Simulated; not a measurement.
# Mg2C2O6, LDA: a self-consistent calculation at fixed positions

Program: an electronic-structure code (development build), plane waves with its own PAW datasets. The cell is a slab in vacuum. It was generated, and needn't be a real material.

## Input

Lengths are in Å, energies in eV and positions fractional. Keys for the starting density, mixing and convergence are left out.

```yaml
crystal:
  lattice:
    - [4.528751, 0.0, 0.0]
    - [-2.296928, -5.013023, 0.0]
    - [0.0, 0.0, 19.08240397]
  atoms:
    - { symbol: Mg, position: [0.824057, 0.081985, 0.47279174] }
    - { symbol: Mg, position: [0.134802, 0.678858, 0.57200086] }
    - { symbol: C, position: [0.182125, 0.75582, 0.42425255] }
    - { symbol: C, position: [0.505404, 0.3642, 0.52538231] }
    - { symbol: O, position: [0.491434, 0.765076, 0.42479992] }
    - { symbol: O, position: [0.121565, 0.812546, 0.48009487] }
    - { symbol: O, position: [0.666008, 0.921753, 0.56767302] }
    - { symbol: O, position: [0.240643, 0.378961, 0.51329796] }
    - { symbol: O, position: [0.644362, 0.333981, 0.47615614] }
    - { symbol: O, position: [0.681136, 0.400786, 0.57574745] }
kpoints:
  mp_grid: { grid: [5, 4, 1], shift: [0.5, 0.0, 0.0] }
magnetization:
  spin_polarized: false
scf:
  occupations: { method: fermi_dirac }
hamiltonian:
  pseudopotentials: { kind: paw }
  xc: lda
basis:
  ecutwfc: 420
efield:
  axis: 3
  dipole_correction: true
```

## Result

- Free energy: -7615.1224 eV per cell, -761.5122 eV per atom (its zero depends on the PAW datasets)
- Energy extrapolated to zero smearing: -7615.0127 eV per cell
- Valence electrons: 64
- k-points at the start of the run: 11
- Spin: not polarised

Electrons near each atom are the smooth valence density's integral over a sphere (radii in Å: Mg 1.40, C 1.06, O 0.95). The spheres may overlap, only waves up to 11 Å⁻¹ are summed, and the values aren't ionic charges.

| Atom | Electrons |
|---|---|
| Mg 1 | 9.74 |
| Mg 2 | 9.31 |
| C 3 | 5.15 |
| C 4 | 6.91 |
| O 5 | 5.73 |
| O 6 | 6.10 |
| O 7 | 5.43 |
| O 8 | 6.01 |
| O 9 | 6.17 |
| O 10 | 6.05 |

Long-wave Fourier components of the smooth valence density, as its integral over the cell times exp(-iG·r), in electrons:

| h k l | d, Å | Re | Im |
|---|---|---|---|
| 0 0 1 | 19.082 | -59.7 | 2.78 |
| 0 0 2 | 9.541 | 48.1 | -4.66 |
| 0 0 3 | 6.361 | -32.3 | 4.98 |
| 0 1 0 | 5.013 | -1.92 | 5.52 |
| 0 1 1 | 4.848 | 2.58 | -7.51 |
| 0 1 -1 | 4.848 | 0.60 | -0.56 |
| 0 0 4 | 4.771 | 16.0 | -3.47 |
| 0 1 2 | 4.438 | -2.16 | 6.39 |
| 0 1 -2 | 4.438 | 0.73 | -6.28 |
| 1 -1 0 | 4.137 | -11.1 | 2.16 |
| 1 0 0 | 4.117 | -2.18 | 3.40 |
| 1 -1 1 | 4.043 | 12.6 | -3.24 |
| 1 -1 -1 | 4.043 | 7.03 | -0.85 |
| 1 0 1 | 4.024 | 0.66 | -2.17 |

This state isn't known to be the ground state.
